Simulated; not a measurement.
# SnHgK2Se4, PBE: a self-consistent calculation at fixed positions

Program: an electronic-structure code (development build), plane waves with its own PAW datasets. The cell matches entry 1535475 of the Crystallography Open Database, at 1.031 times its volume per atom.

## Input

Lengths are in Å, energies in eV and positions fractional. Keys for the starting density, mixing and convergence are left out.

```yaml
crystal:
  lattice:
    - [-4.074824, 4.074824, 3.509972]
    - [4.074824, -4.074824, 3.509972]
    - [4.074824, 4.074824, -3.509972]
  atoms:
    - { symbol: Sn, position: [0.5, 0.5, 0.0] }
    - { symbol: Hg, position: [0.0, 0.0, 0.0] }
    - { symbol: K, position: [0.5, 0.0, 0.5] }
    - { symbol: K, position: [0.0, 0.5, 0.5] }
    - { symbol: Se, position: [0.5641, 0.5641, 0.6556] }
    - { symbol: Se, position: [0.4359, 0.0915, 0.0] }
    - { symbol: Se, position: [0.9085, 0.9085, 0.3444] }
    - { symbol: Se, position: [0.0915, 0.4359, 0.0] }
kpoints:
  mp_grid: { grid: [4, 4, 3], shift: [0.5, 0.5, 0.0] }
magnetization:
  spin_polarized: false
scf:
  occupations: { method: fermi_dirac }
  lower_state_search: "off"
hamiltonian:
  pseudopotentials: { kind: paw }
  xc: pbe
basis:
  ecutwfc: 420
```

## Result

- Free energy: -44795.3237 eV per cell, -5599.4155 eV per atom (its zero depends on the PAW datasets)
- Energy extrapolated to zero smearing: -44795.3236 eV per cell
- Valence electrons: 116
- k-points at the start of the run: 16
- Spin: not polarised

Electrons near each atom are the smooth valence density's integral over a sphere (radii in Å: Sn 1.40, Hg 1.40, K 1.40, Se 1.40). The spheres may overlap, only waves up to 11 Å⁻¹ are summed, and the values aren't ionic charges.

| Atom | Electrons |
|---|---|
| Sn 1 | 12.26 |
| Hg 2 | 18.56 |
| K 3 | 7.83 |
| K 4 | 7.83 |
| Se 5 | 14.99 |
| Se 6 | 14.99 |
| Se 7 | 14.99 |
| Se 8 | 14.99 |

Long-wave Fourier components of the smooth valence density, as its integral over the cell times exp(-iG·r), in electrons:

| h k l | d, Å | Re | Im |
|---|---|---|---|
| 0 0 1 | 5.763 | 26.9 | 0.00 |
| 1 -1 0 | 5.763 | 26.9 | 0.00 |
| 0 1 0 | 5.319 | 3.39 | 0.00 |
| 0 1 -1 | 5.319 | 3.39 | 0.00 |
| 1 0 0 | 5.319 | 3.39 | 0.00 |
| 1 0 -1 | 5.319 | 3.39 | 0.00 |
| 1 -1 1 | 4.075 | 9.13 | 0.00 |
| 1 -1 -1 | 4.075 | 9.13 | 0.00 |
| 1 1 -1 | 3.510 | -12.8 | 0.00 |
| 0 1 1 | 3.235 | 5.69 | -33.3 |
| 0 1 -2 | 3.235 | 5.69 | -33.3 |
| 1 0 1 | 3.235 | 5.69 | -33.3 |
| 1 0 -2 | 3.235 | 5.69 | -33.3 |
| 1 -2 0 | 3.235 | 5.69 | -33.3 |

This state isn't known to be the ground state.
